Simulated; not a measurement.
# Mn2C4K4, a composed functional: a self-consistent calculation at fixed positions

Program: an electronic-structure code (development build), plane waves with its own PAW datasets. The cell is a known structure type with other elements put in, then strained and with its atoms displaced. It was generated, and needn't be a real material.

## Input

Lengths are in Å, energies in eV and positions fractional. Keys for the starting density, mixing and convergence are left out.

```yaml
crystal:
  lattice:
    - [-0.036831, -0.03221, 5.711386]
    - [6.573249, -0.057171, -0.041319]
    - [3.252933, 5.868776, -2.909287]
  atoms:
    - { symbol: Mn, position: [0.242591, 0.993993, 0.013981] }
    - { symbol: Mn, position: [0.759991, 0.997772, 0.002558] }
    - { symbol: C, position: [0.922146, 0.259966, 0.803881] }
    - { symbol: C, position: [0.085142, 0.719493, 0.17351] }
    - { symbol: C, position: [0.59741, 0.089546, 0.231246] }
    - { symbol: C, position: [0.392255, 0.898726, 0.796753] }
    - { symbol: K, position: [0.155792, 0.179626, 0.306431] }
    - { symbol: K, position: [0.840375, 0.79888, 0.716882] }
    - { symbol: K, position: [0.332678, 0.51063, 0.701863] }
    - { symbol: K, position: [0.685453, 0.473254, 0.304672] }
kpoints:
  mp_grid: { grid: [4, 3, 3], shift: [0.5, 0.5, 0.0] }
magnetization:
  spin_polarized: false
scf:
  occupations: { method: fermi_dirac }
  lower_state_search: "off"
hamiltonian:
  pseudopotentials: { kind: paw }
  xc: { exchange: rpbe, correlation: lda }
basis:
  ecutwfc: 420
```

## Result

- Free energy: -15130.1896 eV per cell, -1513.0190 eV per atom (its zero depends on the PAW datasets)
- Energy extrapolated to zero smearing: -15130.0298 eV per cell
- Valence electrons: 82
- k-points at the start of the run: 18
- Spin: not polarised

Electrons near each atom are the smooth valence density's integral over a sphere (radii in Å: Mn 1.40, C 1.06, K 1.40). The spheres may overlap, only waves up to 11 Å⁻¹ are summed, and the values aren't ionic charges.

| Atom | Electrons |
|---|---|
| Mn 1 | 14.50 |
| Mn 2 | 14.33 |
| C 3 | 3.44 |
| C 4 | 3.44 |
| C 5 | 3.32 |
| C 6 | 3.32 |
| K 7 | 7.90 |
| K 8 | 7.90 |
| K 9 | 7.86 |
| K 10 | 7.88 |

Long-wave Fourier components of the smooth valence density, as its integral over the cell times exp(-iG·r), in electrons:

| h k l | d, Å | Re | Im |
|---|---|---|---|
| 0 0 1 | 5.880 | 22.3 | -0.95 |
| 0 1 0 | 5.781 | 22.6 | 0.47 |
| 0 1 1 | 5.694 | 18.4 | 0.47 |
| 1 0 -1 | 5.160 | 1.87 | 0.07 |
| 1 0 0 | 5.114 | 3.37 | 0.15 |
| 1 -1 -1 | 4.338 | 7.67 | -1.60 |
| 1 1 0 | 4.284 | 1.61 | -0.64 |
| 1 -1 0 | 3.496 | 7.05 | -0.75 |
| 1 1 -1 | 3.496 | 10.6 | 1.18 |
| 1 -1 -2 | 3.486 | -4.75 | -0.33 |
| 1 1 1 | 3.430 | -7.07 | 0.77 |
| 0 1 -1 | 3.393 | 34.3 | 3.81 |
| 0 1 2 | 3.341 | 32.6 | -0.16 |
| 0 2 1 | 3.286 | 8.11 | -1.00 |

This state isn't known to be the ground state.
